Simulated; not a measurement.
# YGe2Cu2, a composed functional: a self-consistent calculation at fixed positions

Program: an electronic-structure code (development build), plane waves with its own PAW datasets. The cell is a known structure type with other elements put in, at an estimated volume. It was generated, and needn't be a real material.

## Input

Lengths are in Å, energies in eV and positions fractional. Keys for the starting density, mixing and convergence are left out.

```yaml
crystal:
  lattice:
    - [0.0, 4.115995, 0.0]
    - [4.115995, 0.0, 0.0]
    - [2.057997, 2.057997, -5.119663]
  atoms:
    - { symbol: "Y", position: [0.0, 0.0, 0.0] }
    - { symbol: Ge, position: [0.378, 0.378, 0.244] }
    - { symbol: Ge, position: [0.622, 0.622, 0.756] }
    - { symbol: Cu, position: [0.75, 0.25, 0.5], spin: 1.0 }
    - { symbol: Cu, position: [0.25, 0.75, 0.5], spin: 1.0 }
kpoints:
  mp_grid: { grid: [3, 3, 2], shift: [0, 0, 0] }
magnetization:
  spin_polarized: true
scf:
  occupations: { method: fermi_dirac }
hamiltonian:
  pseudopotentials: { kind: paw }
  xc: { exchange: pbesol, correlation: pbesol, exx: { coeff: 0.156 } }
basis:
  ecutwfc: 420
```

## Result

The hybrid ran on the mesh above. Its free energy and density were then corrected to a 5×5×4 mesh, by adding the change that a PBEsol run showed between the two meshes.

- Free energy: -25520.9765 eV per cell, -5104.1953 eV per atom (its zero depends on the PAW datasets)
- Valence electrons: 77
- k-points at the start of the run: 8
- Spin: collinear, with every site's spin moment under 0.01 μB

Electrons near each atom are the smooth valence density's integral over a sphere (radii in Å: Y 1.40, Ge 1.40, Cu 1.40). The spheres may overlap, only waves up to 11 Å⁻¹ are summed, and the values aren't ionic charges.

| Atom | Electrons |
|---|---|
| Y 1 | 8.83 |
| Ge 2 | 13.18 |
| Ge 3 | 13.18 |
| Cu 4 | 18.74 |
| Cu 5 | 18.74 |

Long-wave Fourier components of the smooth valence density, as its integral over the cell times exp(-iG·r), in electrons:

| h k l | d, Å | Re | Im |
|---|---|---|---|
| 0 0 1 | 5.120 | -25.3 | 0.00 |
| 0 1 0 | 3.819 | -9.16 | 0.00 |
| 0 1 1 | 3.819 | -9.15 | 0.00 |
| 1 0 0 | 3.819 | -9.16 | 0.00 |
| 1 0 1 | 3.819 | -9.15 | 0.00 |
| 1 1 1 | 2.910 | -4.86 | 0.00 |
| 1 -1 0 | 2.910 | -4.86 | 0.00 |
| 0 1 2 | 2.627 | 16.3 | 0.00 |
| 0 1 -1 | 2.627 | 16.3 | 0.00 |
| 1 0 2 | 2.627 | 16.3 | 0.00 |
| 1 0 -1 | 2.627 | 16.3 | 0.00 |
| 0 0 2 | 2.560 | 13.6 | 0.00 |
| 1 -1 1 | 2.530 | 31.5 | 0.00 |
| 1 -1 -1 | 2.530 | 31.5 | 0.00 |

This state isn't known to be the ground state.
